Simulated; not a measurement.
# Tl3CsSe4, a composed functional: a self-consistent calculation at fixed positions

Program: an electronic-structure code (development build), plane waves with its own PAW datasets. The cell is a crystal's, with a point defect. It was generated, and needn't be a real material.

## Input

Lengths are in Å, energies in eV and positions fractional. Keys for the starting density, mixing and convergence are left out.

```yaml
crystal:
  lattice:
    - [-4.06162, 4.173656, 3.503682]
    - [4.157521, -4.174905, 3.614988]
    - [4.053939, 4.167224, -3.505113]
  atoms:
    - { symbol: Tl, position: [0.240148, 0.239238, 0.014164] }
    - { symbol: Cs, position: [0.765839, 0.734541, 0.02194] }
    - { symbol: Tl, position: [0.77159, 0.245508, 0.491645] }
    - { symbol: Tl, position: [0.211157, 0.765788, 0.486861] }
    - { symbol: Se, position: [0.734179, 0.225255, 0.862852] }
    - { symbol: Se, position: [0.147726, 0.285815, 0.483379] }
    - { symbol: Se, position: [0.331344, 0.835462, 0.14052] }
    - { symbol: Se, position: [0.784941, 0.657711, 0.499868] }
kpoints:
  mp_grid: { grid: [4, 4, 3], shift: [0.5, 0.5, 0.5] }
magnetization:
  spin_polarized: false
scf:
  occupations: { method: fermi_dirac, width: 0.0322 }
  lower_state_search: "off"
hamiltonian:
  pseudopotentials: { kind: paw }
  xc: { exchange: { b88: 0.24, slater: 0.76 }, correlation: lyp }
basis:
  ecutwfc: 420
```

## Result

- Free energy: -60430.7408 eV per cell, -7553.8426 eV per atom (its zero depends on the PAW datasets)
- Energy extrapolated to zero smearing: -60430.7408 eV per cell
- Valence electrons: 112
- k-points at the start of the run: 24
- Spin: not polarised

Electrons near each atom are the smooth valence density's integral over a sphere (radii in Å: Tl 1.40, Cs 1.40, Se 1.40). The spheres may overlap, only waves up to 11 Å⁻¹ are summed, and the values aren't ionic charges.

| Atom | Electrons |
|---|---|
| Tl 1 | 11.13 |
| Cs 2 | 6.71 |
| Tl 3 | 11.39 |
| Tl 4 | 11.19 |
| Se 5 | 14.87 |
| Se 6 | 14.95 |
| Se 7 | 14.86 |
| Se 8 | 14.88 |

Long-wave Fourier components of the smooth valence density, as its integral over the cell times exp(-iG·r), in electrons:

| h k l | d, Å | Re | Im |
|---|---|---|---|
| 1 -1 0 | 5.856 | -12.9 | -2.07 |
| 0 0 1 | 5.845 | -14.3 | -4.95 |
| 0 1 0 | 5.450 | -0.04 | -8.05 |
| 0 1 -1 | 5.415 | -3.11 | 0.02 |
| 1 0 0 | 5.413 | 8.37 | 0.25 |
| 1 0 -1 | 5.307 | 2.26 | -8.56 |
| 1 -1 1 | 4.170 | -2.77 | -0.75 |
| 1 -1 -1 | 4.105 | -2.68 | 1.24 |
| 1 1 -1 | 3.558 | 16.8 | -2.40 |
| 1 -2 1 | 3.314 | 37.3 | 4.94 |
| 1 0 1 | 3.310 | -33.7 | -2.68 |
| 1 -2 0 | 3.306 | -35.3 | 5.16 |
| 0 1 1 | 3.301 | 28.2 | -6.57 |
| 2 -1 0 | 3.281 | 22.3 | -1.06 |

This state isn't known to be the ground state.
